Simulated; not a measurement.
# W3Bi6, PBEsol with spin-orbit coupling: a self-consistent calculation at fixed positions

Program: an electronic-structure code (development build), plane waves with its own PAW datasets. The cell is a known structure type with other elements put in, at an estimated volume. It was generated, and needn't be a real material.

## Input

Lengths are in Å, energies in eV and positions fractional. Keys for the starting density, mixing and convergence are left out.

```yaml
crystal:
  lattice:
    - [5.801574, 0.0, 0.0]
    - [-2.900787, 5.024316, 0.0]
    - [0.0, 0.0, 8.081367]
  atoms:
    - { symbol: W, position: [0.5, 0.5, 0.1667] }
    - { symbol: W, position: [0.0, 0.5, 0.83337] }
    - { symbol: W, position: [0.5, 0.0, 0.50003] }
    - { symbol: Bi, position: [0.8382, 0.1618, 0.1667] }
    - { symbol: Bi, position: [0.6764, 0.8382, 0.83337] }
    - { symbol: Bi, position: [0.8382, 0.6764, 0.50003] }
    - { symbol: Bi, position: [0.1618, 0.8382, 0.1667] }
    - { symbol: Bi, position: [0.3236, 0.1618, 0.83337] }
    - { symbol: Bi, position: [0.1618, 0.3236, 0.50003] }
kpoints:
  mp_grid: { grid: [4, 4, 3], shift: [0.0, 0.0, 0.0] }
magnetization:
  noncollinear: true
  spin_orbit: true
scf:
  occupations: { method: fermi_dirac }
hamiltonian:
  pseudopotentials: { kind: paw_fr }
  xc: pbesol
basis:
  ecutwfc: 420
```

## Result

- Free energy: -104527.9035 eV per cell, -11614.2115 eV per atom (its zero depends on the PAW datasets)
- Energy extrapolated to zero smearing: -104527.7216 eV per cell
- Valence electrons: 132
- k-points at the start of the run: 8
- Spin: spinor wavefunctions, with every site's spin moment under 0.01 μB

Electrons near each atom are the smooth valence density's integral over a sphere (radii in Å: W 1.40, Bi 1.40). The spheres may overlap, only waves up to 11 Å⁻¹ are summed, and the values aren't ionic charges.

| Atom | Electrons |
|---|---|
| W 1 | 11.96 |
| W 2 | 11.96 |
| W 3 | 11.96 |
| Bi 4 | 12.88 |
| Bi 5 | 12.88 |
| Bi 6 | 12.88 |
| Bi 7 | 12.88 |
| Bi 8 | 12.88 |
| Bi 9 | 12.88 |

Long-wave Fourier components of the smooth valence density, as its integral over the cell times exp(-iG·r), in electrons:

| h k l | d, Å | Re | Im |
|---|---|---|---|
| 0 1 0 | 5.024 | 3.18 | 0.00 |
| 1 0 0 | 5.024 | 3.18 | 0.00 |
| 1 -1 0 | 5.024 | 3.18 | 0.00 |
| 0 1 1 | 4.267 | 0.77 | 0.00 |
| 0 1 -1 | 4.267 | 0.77 | 0.00 |
| 1 0 1 | 4.267 | -0.38 | -0.67 |
| 1 0 -1 | 4.267 | -0.38 | 0.67 |
| 1 -1 1 | 4.267 | -0.38 | 0.67 |
| 1 -1 -1 | 4.267 | -0.38 | -0.67 |
| 0 1 2 | 3.149 | -0.89 | 0.00 |
| 0 1 -2 | 3.149 | -0.89 | 0.00 |
| 1 0 2 | 3.149 | 0.45 | -0.78 |
| 1 0 -2 | 3.149 | 0.45 | 0.78 |
| 1 -1 2 | 3.149 | 0.45 | 0.77 |

This state isn't known to be the ground state.
